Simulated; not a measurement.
# SbKSe2, r2SCAN: a self-consistent calculation at fixed positions

Program: an electronic-structure code (development build), plane waves with its own PAW datasets. The cell is a known structure type with other elements put in, at an estimated volume. It was generated, and needn't be a real material.

## Input

Lengths are in Å, energies in eV and positions fractional. Keys for the starting density, mixing and convergence are left out.

```yaml
crystal:
  lattice:
    - [2.119041, 3.670281, 0.0]
    - [-2.119041, 3.670281, 0.0]
    - [0.0, -2.446854, 7.558369]
  atoms:
    - { symbol: Sb, position: [0.0, 0.0, 0.0] }
    - { symbol: K, position: [0.5, 0.5, 0.5] }
    - { symbol: Se, position: [0.73773, 0.73773, 0.21319] }
    - { symbol: Se, position: [0.26227, 0.26227, 0.78681] }
kpoints:
  mp_grid: { grid: [5, 5, 3], shift: [0.5, 0.5, 0.0] }
magnetization:
  spin_polarized: false
scf:
  occupations: { method: gaussian, width: 0.0105 }
  lower_state_search: "off"
hamiltonian:
  pseudopotentials: { kind: paw }
  xc: r2scan
basis:
  ecutwfc: 500
```

## Result

- Free energy: -19000.9781 eV per cell, -4750.2445 eV per atom (its zero depends on the PAW datasets)
- Energy extrapolated to zero smearing: -19000.9781 eV per cell
- Valence electrons: 56
- k-points at the start of the run: 24
- Spin: not polarised

Electrons near each atom are the smooth valence density's integral over a sphere (radii in Å: Sb 1.40, K 1.40, Se 1.40). The spheres may overlap, only waves up to 11 Å⁻¹ are summed, and the values aren't ionic charges.

| Atom | Electrons |
|---|---|
| Sb 1 | 12.76 |
| K 2 | 7.84 |
| Se 3 | 14.99 |
| Se 4 | 14.99 |

Long-wave Fourier components of the smooth valence density, as the integral over the cell of the density times exp(-iG·r), in electrons:

| h k l | d, Å | Re | Im |
|---|---|---|---|
| 0 0 1 | 7.558 | 12.4 | 0.00 |
| 0 0 2 | 3.779 | -6.00 | 0.00 |
| 0 1 0 | 3.623 | 2.32 | 0.00 |
| 1 0 0 | 3.623 | 2.32 | 0.00 |
| 1 1 -1 | 3.623 | 2.32 | 0.00 |
| 0 1 -1 | 3.492 | -8.11 | 0.00 |
| 1 0 -1 | 3.492 | -8.11 | 0.00 |
| 1 1 0 | 3.492 | -8.11 | 0.00 |
| 0 1 1 | 3.081 | 35.3 | 0.00 |
| 1 0 1 | 3.081 | 35.3 | 0.00 |
| 1 1 -2 | 3.081 | 35.3 | 0.00 |
| 0 1 -2 | 2.853 | -4.28 | 0.00 |
| 1 0 -2 | 2.853 | -4.28 | 0.00 |
| 1 1 1 | 2.853 | -4.28 | 0.00 |

This state isn't known to be the ground state.
